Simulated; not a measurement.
# VMoO2, r2SCAN: a self-consistent calculation at fixed positions

Program: an electronic-structure code (development build), plane waves with its own PAW datasets. The cell is a known structure type with other elements put in, at an estimated volume. It was generated, and needn't be a real material.

## Input

Lengths are in Å, energies in eV and positions fractional. Keys for the starting density, mixing and convergence are left out.

```yaml
crystal:
  lattice:
    - [1.42831947, 2.47392198, 0.0]
    - [-1.42831947, 2.47392198, 0.0]
    - [0.0, -1.64927802, 5.20300374]
  atoms:
    - { symbol: V, position: [0.5, 0.5, 0.5] }
    - { symbol: Mo, position: [0.0, 0.0, 0.0] }
    - { symbol: O, position: [0.235, 0.235, 0.705] }
    - { symbol: O, position: [0.765, 0.765, 0.295] }
kpoints:
  mp_grid: { grid: [7, 7, 4], shift: [0.5, 0.5, 0.5] }
magnetization:
  spin_polarized: false
scf:
  occupations: { method: fermi_dirac }
  lower_state_search: "off"
hamiltonian:
  pseudopotentials: { kind: paw }
  xc: r2scan
basis:
  ecutwfc: 500
```

## Result

- Free energy: -9020.7034 eV per cell, -2255.1759 eV per atom (its zero depends on the PAW datasets)
- Energy extrapolated to zero smearing: -9020.6397 eV per cell
- Valence electrons: 39
- k-points at the start of the run: 56
- Spin: not polarised

Electrons near each atom are the smooth valence density's integral over a sphere (radii in Å: V 1.40, Mo 1.40, O 0.95). The spheres may overlap, only waves up to 11 Å⁻¹ are summed, and the values aren't ionic charges.

| Atom | Electrons |
|---|---|
| V 1 | 13.54 |
| Mo 2 | 12.86 |
| O 3 | 5.91 |
| O 4 | 5.91 |

Long-wave Fourier components of the smooth valence density, as its integral over the cell times exp(-iG·r), in electrons:

| h k l | d, Å | Re | Im |
|---|---|---|---|
| 0 0 1 | 5.203 | -2.71 | 0.00 |
| 0 0 2 | 2.602 | 7.57 | 0.00 |
| 0 1 0 | 2.443 | -0.45 | 0.00 |
| 1 0 0 | 2.443 | -0.45 | 0.00 |
| 1 1 -1 | 2.443 | -0.45 | 0.00 |
| 0 1 -1 | 2.358 | 5.37 | 0.00 |
| 1 0 -1 | 2.358 | 5.37 | 0.00 |
| 1 1 0 | 2.358 | 5.37 | 0.00 |
| 0 1 1 | 2.089 | 16.7 | 0.00 |
| 1 0 1 | 2.089 | 16.7 | 0.00 |
| 1 1 -2 | 2.089 | 16.7 | 0.00 |
| 0 1 -2 | 1.939 | 1.29 | 0.00 |
| 1 0 -2 | 1.939 | 1.29 | 0.00 |
| 1 1 1 | 1.939 | 1.29 | 0.00 |

This state isn't known to be the ground state.
